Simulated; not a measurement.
# F8Na2Au2, PBEsol: a self-consistent calculation at fixed positions

Program: an electronic-structure code (development build), plane waves with its own PAW datasets. The cell is strained, with displaced atoms. It was generated, and needn't be a real material.

## Input

Lengths are in Å, energies in eV and positions fractional. Keys for the starting density, mixing and convergence are left out.

```yaml
crystal:
  lattice:
    - [-0.029045, 5.760543, 0.005556]
    - [5.747691, -0.029045, 0.003423]
    - [2.85614, 2.860582, -5.349304]
  atoms:
    - { symbol: F, position: [0.808393, 0.316381, 0.719338] }
    - { symbol: F, position: [0.318915, 0.46482, 0.708283] }
    - { symbol: F, position: [0.439489, 0.933117, 0.743163] }
    - { symbol: F, position: [0.968044, 0.827115, 0.716596] }
    - { symbol: F, position: [0.691272, 0.555406, 0.25731] }
    - { symbol: F, position: [0.187775, 0.690589, 0.26553] }
    - { symbol: F, position: [0.042876, 0.18388, 0.290622] }
    - { symbol: F, position: [0.544763, 0.043247, 0.269552] }
    - { symbol: Na, position: [0.256343, 0.25943, 0.482364] }
    - { symbol: Na, position: [0.75177, 0.760747, 0.4867] }
    - { symbol: Au, position: [0.504833, 0.990791, 0.987579] }
    - { symbol: Au, position: [0.981969, 0.513933, 0.012841] }
kpoints:
  mp_grid: { grid: [4, 4, 4], shift: [0.5, 0.0, 0.0] }
magnetization:
  spin_polarized: false
scf:
  occupations: { method: gaussian, width: 0.0353 }
  lower_state_search: "off"
hamiltonian:
  pseudopotentials: { kind: paw }
  xc: pbesol
basis:
  ecutwfc: 420
```

## Result

- Free energy: -35365.8981 eV per cell, -2947.1582 eV per atom (its zero depends on the PAW datasets)
- Energy extrapolated to zero smearing: -35365.8981 eV per cell
- Valence electrons: 112
- k-points at the start of the run: 32
- Spin: not polarised

Electrons near each atom are the smooth valence density's integral over a sphere (radii in Å: F 0.96, Na 1.40, Au 1.40). The spheres may overlap, only waves up to 11 Å⁻¹ are summed, and the values aren't ionic charges.

| Atom | Electrons |
|---|---|
| F 1 | 6.61 |
| F 2 | 6.57 |
| F 3 | 6.64 |
| F 4 | 6.60 |
| F 5 | 6.69 |
| F 6 | 6.63 |
| F 7 | 6.59 |
| F 8 | 6.60 |
| Na 9 | 8.30 |
| Na 10 | 8.27 |
| Au 11 | 17.76 |
| Au 12 | 17.70 |

Long-wave Fourier components of the smooth valence density, as the integral over the cell of the density times exp(-iG·r), in electrons:

| h k l | d, Å | Re | Im |
|---|---|---|---|
| 0 0 1 | 5.354 | 7.85 | -1.72 |
| 1 0 0 | 5.077 | -0.22 | 1.35 |
| 1 0 1 | 5.069 | -0.67 | 0.36 |
| 0 1 0 | 5.067 | 0.49 | 3.79 |
| 0 1 1 | 5.061 | -0.17 | 5.68 |
| 1 -1 0 | 4.089 | -22.2 | -0.81 |
| 1 1 1 | 4.048 | -22.2 | 1.39 |
| 1 -1 -1 | 3.251 | -37.6 | -1.49 |
| 1 -1 1 | 3.249 | -38.2 | -4.60 |
| 1 1 0 | 3.232 | -35.0 | -0.86 |
| 1 1 2 | 3.226 | -35.2 | -2.67 |
| 1 0 -1 | 3.037 | -2.14 | 4.23 |
| 0 1 -1 | 3.034 | 0.68 | 1.00 |
| 1 0 2 | 3.031 | 1.55 | -1.51 |

This state isn't known to be the ground state.
